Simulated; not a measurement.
# Zn2H6O6, PBE: a self-consistent calculation at fixed positions

Program: an electronic-structure code (development build), plane waves with its own PAW datasets. The cell is a known structure type with other elements put in, at an estimated volume. It was generated, and needn't be a real material.

## Input

Lengths are in Å, energies in eV and positions fractional. Keys for the starting density, mixing and convergence are left out.

```yaml
crystal:
  lattice:
    - [5.948285, 0.0, 0.0]
    - [-2.974143, 5.15137, 0.0]
    - [0.0, 0.0, 3.384826]
  atoms:
    - { symbol: Zn, position: [0.33333, 0.66667, 0.25] }
    - { symbol: Zn, position: [0.66666, 0.33333, 0.75] }
    - { symbol: H, position: [0.29, 0.15, 0.25] }
    - { symbol: H, position: [0.14, 0.29, 0.75] }
    - { symbol: H, position: [0.85, 0.14, 0.25] }
    - { symbol: H, position: [0.71, 0.85, 0.75] }
    - { symbol: H, position: [0.86, 0.71, 0.25] }
    - { symbol: H, position: [0.15, 0.86, 0.75] }
    - { symbol: O, position: [0.3947, 0.3109, 0.25] }
    - { symbol: O, position: [0.0838, 0.3947, 0.75] }
    - { symbol: O, position: [0.6891, 0.0838, 0.25] }
    - { symbol: O, position: [0.6053, 0.6891, 0.75] }
    - { symbol: O, position: [0.9162, 0.6053, 0.25] }
    - { symbol: O, position: [0.3109, 0.9162, 0.75] }
kpoints:
  mp_grid: { grid: [4, 4, 5], shift: [0.0, 0.0, 0.0] }
magnetization:
  spin_polarized: false
scf:
  occupations: { method: fermi_dirac, width: 0.0246 }
  lower_state_search: "off"
hamiltonian:
  pseudopotentials: { kind: paw }
  xc: pbe
basis:
  ecutwfc: 420
```

## Result

- Free energy: -10128.3134 eV per cell, -723.4510 eV per atom (its zero depends on the PAW datasets)
- Energy extrapolated to zero smearing: -10128.2959 eV per cell
- Valence electrons: 66
- k-points at the start of the run: 12
- Spin: not polarised

Electrons near each atom are the smooth valence density's integral over a sphere (radii in Å: Zn 1.40, H 0.66, O 0.95). The spheres may overlap, only waves up to 11 Å⁻¹ are summed, and the values aren't ionic charges.

| Atom | Electrons |
|---|---|
| Zn 1 | 10.99 |
| Zn 2 | 10.99 |
| H 3 | 1.46 |
| H 4 | 1.46 |
| H 5 | 1.46 |
| H 6 | 1.46 |
| H 7 | 1.46 |
| H 8 | 1.46 |
| O 9 | 5.86 |
| O 10 | 5.86 |
| O 11 | 5.86 |
| O 12 | 5.86 |
| O 13 | 5.86 |
| O 14 | 5.86 |

Long-wave Fourier components of the smooth valence density, as its integral over the cell times exp(-iG·r), in electrons:

| h k l | d, Å | Re | Im |
|---|---|---|---|
| 0 1 0 | 5.151 | -12.2 | 0.00 |
| 1 0 0 | 5.151 | -12.2 | 0.00 |
| 1 -1 0 | 5.151 | -12.2 | 0.00 |
| 1 1 0 | 2.974 | 5.64 | 0.00 |
| 1 -2 0 | 2.974 | 5.64 | 0.00 |
| 2 -1 0 | 2.974 | 5.64 | 0.00 |
| 0 1 1 | 2.829 | 6.35 | 0.00 |
| 0 1 -1 | 2.829 | -6.35 | 0.00 |
| 1 0 1 | 2.829 | -6.35 | 0.00 |
| 1 0 -1 | 2.829 | 6.35 | 0.00 |
| 1 -1 1 | 2.829 | 6.35 | 0.00 |
| 1 -1 -1 | 2.829 | -6.35 | 0.00 |
| 0 2 0 | 2.576 | -8.93 | 0.00 |
| 2 0 0 | 2.576 | -8.93 | 0.00 |

This state isn't known to be the ground state.
